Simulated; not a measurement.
# As4Pa2, PBE: a self-consistent calculation at fixed positions

Program: an electronic-structure code (development build), plane waves with its own PAW datasets. The cell is disordered. It was generated, and needn't be a real material.

## Input

Lengths are in Å, energies in eV and positions fractional. Keys for the starting density, mixing and convergence are left out.

```yaml
crystal:
  lattice:
    - [5.335678, 0.043839, 0.676385]
    - [0.922519, 5.255069, -0.034176]
    - [0.76103, 0.43473, 4.796161]
  atoms:
    - { symbol: As, position: [0.983698, 0.780428, 0.017813] }
    - { symbol: As, position: [0.717738, 0.364806, 0.110017] }
    - { symbol: As, position: [0.358641, 0.775064, 0.213385] }
    - { symbol: As, position: [0.949778, 0.173461, 0.46548] }
    - { symbol: Pa, position: [0.2902, 0.268224, 0.891351] }
    - { symbol: Pa, position: [0.681856, 0.724821, 0.617397] }
kpoints:
  mp_grid: { grid: [4, 4, 4], shift: [0.0, 0.5, 0.5] }
magnetization:
  spin_polarized: false
scf:
  occupations: { method: gaussian, width: 0.1216 }
  lower_state_search: "off"
hamiltonian:
  pseudopotentials: { kind: paw }
  xc: pbe
basis:
  ecutwfc: 420
```

## Result

- Free energy: -46720.8619 eV per cell, -7786.8103 eV per atom (its zero depends on the PAW datasets)
- Energy extrapolated to zero smearing: -46720.8210 eV per cell
- Valence electrons: 86
- k-points at the start of the run: 32
- Spin: not polarised

Electrons near each atom are the smooth valence density's integral over a sphere (radii in Å: As 1.40, Pa 1.40). The spheres may overlap, only waves up to 11 Å⁻¹ are summed, and the values aren't ionic charges.

| Atom | Electrons |
|---|---|
| As 1 | 14.24 |
| As 2 | 14.28 |
| As 3 | 14.23 |
| As 4 | 14.20 |
| Pa 5 | 9.75 |
| Pa 6 | 9.79 |

Long-wave Fourier components of the smooth valence density, as its integral over the cell times exp(-iG·r), in electrons:

| h k l | d, Å | Re | Im |
|---|---|---|---|
| 0 1 0 | 5.239 | -0.51 | 4.25 |
| 1 0 0 | 5.102 | 8.41 | 7.43 |
| 0 0 1 | 4.673 | 13.1 | -13.4 |
| 1 0 1 | 4.018 | -2.72 | -3.78 |
| 1 1 0 | 3.977 | 15.0 | -12.5 |
| 0 1 1 | 3.600 | -3.85 | 7.81 |
| 1 1 1 | 3.499 | -9.37 | -5.36 |
| 1 -1 0 | 3.400 | 0.18 | -2.13 |
| 0 1 -1 | 3.385 | -11.9 | 6.97 |
| 1 0 -1 | 3.064 | -1.32 | -5.39 |
| 1 -1 1 | 2.948 | -4.64 | -8.19 |
| 1 1 -1 | 2.708 | 11.0 | 30.2 |
| 0 2 0 | 2.620 | -30.3 | 7.49 |
| 1 -1 -1 | 2.586 | -5.08 | -37.7 |

This state isn't known to be the ground state.
